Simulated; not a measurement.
# FeBr2O2H4, r2SCAN: a self-consistent calculation at fixed positions

Program: an electronic-structure code (development build), plane waves with its own PAW datasets. The cell is a known structure type with other elements put in, at an estimated volume. It was generated, and needn't be a real material.

## Input

Lengths are in Å, energies in eV and positions fractional. Keys for the starting density, mixing and convergence are left out.

```yaml
crystal:
  lattice:
    - [3.827586, 4.448431, 0.0]
    - [3.827586, -4.448431, 0.0]
    - [0.538599, 0.0, -3.746923]
  atoms:
    - { symbol: Fe, position: [0.0, 0.0, 0.0] }
    - { symbol: Br, position: [0.23866, 0.23866, 0.44156] }
    - { symbol: Br, position: [0.76134, 0.76134, 0.55844] }
    - { symbol: O, position: [0.24273, 0.75727, 0.0] }
    - { symbol: O, position: [0.75727, 0.24273, 0.0] }
    - { symbol: H, position: [0.4224, 0.7704, 0.901] }
    - { symbol: H, position: [0.2296, 0.5776, 0.099] }
    - { symbol: H, position: [0.5776, 0.2296, 0.099] }
    - { symbol: H, position: [0.7704, 0.4224, 0.901] }
kpoints:
  mp_grid: { grid: [3, 3, 5], shift: [0.0, 0.0, 0.5] }
magnetization:
  spin_polarized: false
scf:
  occupations: { method: fermi_dirac }
  lower_state_search: "off"
hamiltonian:
  pseudopotentials: { kind: paw }
  xc: r2scan
basis:
  ecutwfc: 500
```

## Result

- Free energy: -11272.8530 eV per cell, -1252.5392 eV per atom (its zero depends on the PAW datasets)
- Energy extrapolated to zero smearing: -11272.8520 eV per cell
- Valence electrons: 46
- k-points at the start of the run: 16
- Spin: not polarised

Electrons near each atom are the smooth valence density's integral over a sphere (radii in Å: Fe 1.40, Br 1.40, O 0.95, H 0.66). The spheres may overlap, only waves up to 11 Å⁻¹ are summed, and the values aren't ionic charges.

| Atom | Electrons |
|---|---|
| Fe 1 | 15.16 |
| Br 2 | 6.11 |
| Br 3 | 6.11 |
| O 4 | 5.84 |
| O 5 | 5.84 |
| H 6 | 0.81 |
| H 7 | 0.81 |
| H 8 | 0.81 |
| H 9 | 0.81 |

Long-wave Fourier components of the smooth valence density, as its integral over the cell times exp(-iG·r), in electrons:

| h k l | d, Å | Re | Im |
|---|---|---|---|
| 0 1 0 | 5.769 | 14.4 | 0.00 |
| 1 0 0 | 5.769 | 14.4 | 0.00 |
| 1 -1 0 | 4.448 | 10.4 | 0.00 |
| 1 1 0 | 3.789 | 15.7 | 0.00 |
| 0 0 1 | 3.747 | 17.0 | 0.00 |
| 0 1 1 | 3.310 | 8.49 | 0.00 |
| 1 0 1 | 3.310 | 8.49 | 0.00 |
| 0 1 -1 | 2.997 | 13.2 | 0.00 |
| 1 0 -1 | 2.997 | 13.2 | 0.00 |
| 0 2 0 | 2.884 | -3.33 | 0.00 |
| 2 0 0 | 2.884 | -3.33 | 0.00 |
| 1 1 1 | 2.877 | 25.8 | 0.00 |
| 1 -1 1 | 2.866 | -3.30 | 0.00 |
| 1 -1 -1 | 2.866 | -3.30 | 0.00 |

This state isn't known to be the ground state.
